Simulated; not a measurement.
# TiS2Li, a composed functional: a self-consistent calculation at fixed positions

Program: an electronic-structure code (development build), plane waves with its own PAW datasets. The cell is strained, with displaced atoms. It was generated, and needn't be a real material.

## Input

Lengths are in Å, energies in eV and positions fractional. Keys for the starting density, mixing and convergence are left out.

```yaml
crystal:
  lattice:
    - [1.748075, 3.011439, -0.084773]
    - [-1.758018, 3.017179, -0.075985]
    - [-0.015722, -0.166037, 6.102606]
  atoms:
    - { symbol: Ti, position: [0.970794, 0.024383, 0.024762], spin: 1.0 }
    - { symbol: S, position: [0.182871, 0.402904, 0.229384] }
    - { symbol: S, position: [0.797241, 0.652417, 0.752813] }
    - { symbol: Li, position: [0.992542, 0.033042, 0.507431] }
kpoints:
  mp_grid: { grid: [6, 6, 3], shift: [0, 0, 0] }
magnetization:
  spin_polarized: true
scf:
  occupations: { method: fermi_dirac, width: 0.063 }
hamiltonian:
  pseudopotentials: { kind: paw }
  xc:
    exchange: pbe
    correlation: pbe
    exx: { coeff: 0.316, omega: 0.312 }
basis:
  ecutwfc: 420
```

## Result

- Free energy: -4514.0777 eV per cell, -1128.5194 eV per atom (its zero depends on the PAW datasets)
- Energy extrapolated to zero smearing: -4514.0777 eV per cell
- Valence electrons: 27
- k-points at the start of the run: 56
- Spin: collinear
- Total spin moment of the cell: about 1.0 μB

Electrons near each atom are the smooth valence density's integral over a sphere (radii in Å: Ti 1.40, S 1.32, Li 1.40). The spheres may overlap, only waves up to 11 Å⁻¹ are summed, and the values aren't ionic charges. The spin moments are the program's own, from other spheres that don't overlap.

| Atom | Electrons | Spin moment, μB |
|---|---|---|
| Ti 1 | 11.19 | 0.73 |
| S 2 | 5.68 | -0.01 |
| S 3 | 5.48 | -0.01 |
| Li 4 | 2.90 | 0.00 |

Long-wave Fourier components of the smooth valence density, as its integral over the cell times exp(-iG·r), in electrons:

| h k l | d, Å | Re | Im |
|---|---|---|---|
| 0 0 1 | 6.096 | 8.39 | -1.36 |
| 0 0 2 | 3.048 | 3.36 | -3.08 |
| 0 1 0 | 3.034 | 5.21 | -0.83 |
| 1 0 0 | 3.025 | 11.0 | 1.53 |
| 1 1 0 | 3.011 | 4.15 | 0.47 |
| 1 1 -1 | 2.759 | 2.74 | 1.83 |
| 1 0 -1 | 2.745 | 8.98 | 2.12 |
| 0 1 -1 | 2.741 | 7.80 | -0.39 |
| 0 1 1 | 2.692 | 1.34 | -1.18 |
| 1 0 1 | 2.676 | 1.02 | -0.31 |
| 1 1 1 | 2.644 | 6.13 | -0.49 |
| 1 1 -2 | 2.202 | 8.63 | 1.25 |
| 1 0 -2 | 2.182 | 5.83 | 2.86 |
| 0 1 -2 | 2.175 | 8.55 | 0.14 |

This state isn't known to be the ground state.
